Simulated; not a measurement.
# Rh, r2SCAN: a self-consistent calculation at fixed positions

Program: an electronic-structure code (development build), plane waves with its own PAW datasets. The system is an isolated atom, molecule or cluster in a periodic box.

## Input

Lengths are in Å, energies in eV and positions fractional. Keys for the starting density, mixing and convergence are left out.

```yaml
crystal:
  lattice:
    - [10.160034, 0.0, 0.0]
    - [0.0, 10.160034, 0.0]
    - [0.0, 0.0, 10.160034]
  atoms:
    - { symbol: Rh, position: [0.5, 0.5, 0.5], spin: 3.0 }
kpoints:
  mp_grid: { grid: [1, 1, 1], shift: [0.0, 0.0, 0.0] }
magnetization:
  spin_polarized: true
scf:
  occupations: { method: fermi_dirac }
hamiltonian:
  pseudopotentials: { kind: paw }
  xc: r2scan
basis:
  ecutwfc: 500
```

## Result

- Free energy: -6409.8350 eV per cell, -6409.8350 eV per atom (its zero depends on the PAW datasets)
- Energy extrapolated to zero smearing: -6409.8344 eV per cell
- Valence electrons: 17
- k-points at the start of the run: 1 (the crystal's symmetry wasn't imposed)
- Spin: collinear
- Total spin moment of the cell: about 3.0 μB

Electrons near each atom are the smooth valence density's integral over a sphere (radii in Å: Rh 1.40). The spheres may overlap, only waves up to 11 Å⁻¹ are summed, and the values aren't ionic charges. The spin moments are the program's own, from other spheres that don't overlap.

| Atom | Electrons | Spin moment, μB |
|---|---|---|
| Rh 1 | 15.59 | 3.00 |

Long-wave Fourier components of the smooth valence density, as its integral over the cell times exp(-iG·r), in electrons:

| h k l | d, Å | Re | Im |
|---|---|---|---|
| 0 0 1 | 10.160 | -16.2 | 0.00 |
| 0 1 0 | 10.160 | -16.2 | 0.00 |
| 1 0 0 | 10.160 | -16.2 | 0.00 |
| 0 1 1 | 7.184 | 15.5 | 0.00 |
| 0 1 -1 | 7.184 | 15.5 | 0.00 |
| 1 0 1 | 7.184 | 15.5 | 0.00 |
| 1 0 -1 | 7.184 | 15.5 | 0.00 |
| 1 1 0 | 7.184 | 15.5 | 0.00 |
| 1 -1 0 | 7.184 | 15.5 | 0.00 |
| 1 1 1 | 5.866 | -14.8 | 0.00 |
| 1 1 -1 | 5.866 | -14.8 | 0.00 |
| 1 -1 1 | 5.866 | -14.8 | 0.00 |
| 1 -1 -1 | 5.866 | -14.8 | 0.00 |
| 0 0 2 | 5.080 | 14.2 | 0.00 |

This state isn't known to be the ground state.
